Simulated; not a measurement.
# TbO2, PBE +U with spin-orbit coupling: a self-consistent calculation at fixed positions

Program: an electronic-structure code (development build), plane waves with its own PAW datasets. The cell is a known structure type with other elements put in, at an estimated volume, with no exact symmetry. It was generated, and needn't be a real material.

## Input

Lengths are in Å, energies in eV and positions fractional. Keys for the starting density, mixing and convergence are left out.

```yaml
crystal:
  lattice:
    - [0.0, 2.58082113, 2.58082113]
    - [2.58082113, 0.0, 2.58082113]
    - [2.58082113, 2.58082113, 0.0]
  atoms:
    - { symbol: Tb, position: [1.859e-05, 0.990426246, 0.009673752] }
    - { symbol: O, position: [0.259940153, 0.24738238, 0.238193481] }
    - { symbol: O, position: [0.729903819, 0.753699178, 0.75704199] }
kpoints:
  mp_grid: { grid: [6, 6, 6], shift: [0.0, 0.0, 0.0] }
magnetization:
  noncollinear: true
  spin_orbit: true
scf:
  occupations: { method: fermi_dirac }
hamiltonian:
  pseudopotentials: { kind: paw_fr }
  xc: pbe
  hubbard:
    projectors: all-electron-ortho-atomic
    sites: [{ species: Tb, l: f, u_eff: 2.1 }]
basis:
  ecutwfc: 420
```

## Result

- Free energy: -11087.3400 eV per cell, -3695.7800 eV per atom (its zero depends on the PAW datasets)
- Energy extrapolated to zero smearing: -11087.2808 eV per cell
- Valence electrons: 31
- k-points at the start of the run: 112
- Spin: spinor wavefunctions, with every site's spin moment under 0.01 μB

Electrons near each atom are the smooth valence density's integral over a sphere (radii in Å: Tb 1.40, O 0.95). The spheres may overlap, only waves up to 11 Å⁻¹ are summed, and the values aren't ionic charges.

| Atom | Electrons |
|---|---|
| Tb 1 | 17.18 |
| O 2 | 5.71 |
| O 3 | 5.71 |

Eigenvalues of the Hubbard occupation matrices (spin and orbital together):

- Tb 1 4f: 0.07 0.07 0.07 0.07 0.17 0.17 0.76 0.76 0.99 0.99 0.99 0.99 0.99 0.99

Long-wave Fourier components of the smooth valence density, as its integral over the cell times exp(-iG·r), in electrons:

| h k l | d, Å | Re | Im |
|---|---|---|---|
| 0 0 1 | 2.980 | 12.0 | -0.69 |
| 0 1 0 | 2.980 | 11.7 | 0.69 |
| 1 0 0 | 2.980 | 10.7 | -0.03 |
| 1 1 1 | 2.980 | 11.6 | 0.00 |
| 0 1 1 | 2.581 | 2.07 | -0.10 |
| 1 0 1 | 2.581 | 2.04 | -1.00 |
| 1 1 0 | 2.581 | 2.06 | 0.38 |
| 0 1 -1 | 1.825 | 11.8 | 0.70 |
| 1 0 -1 | 1.825 | 11.8 | 0.49 |
| 1 1 2 | 1.825 | 11.8 | -0.10 |
| 1 2 1 | 1.825 | 11.8 | 0.60 |
| 1 -1 0 | 1.825 | 11.8 | -0.21 |
| 2 1 1 | 1.825 | 11.8 | 0.39 |
| 0 1 2 | 1.556 | 4.36 | -0.31 |

A later search on this cell and these settings reached a state 1829 meV per atom lower, so the state above isn't the ground state. An open f shell has many self-consistent states, and a run often ends in a higher one.
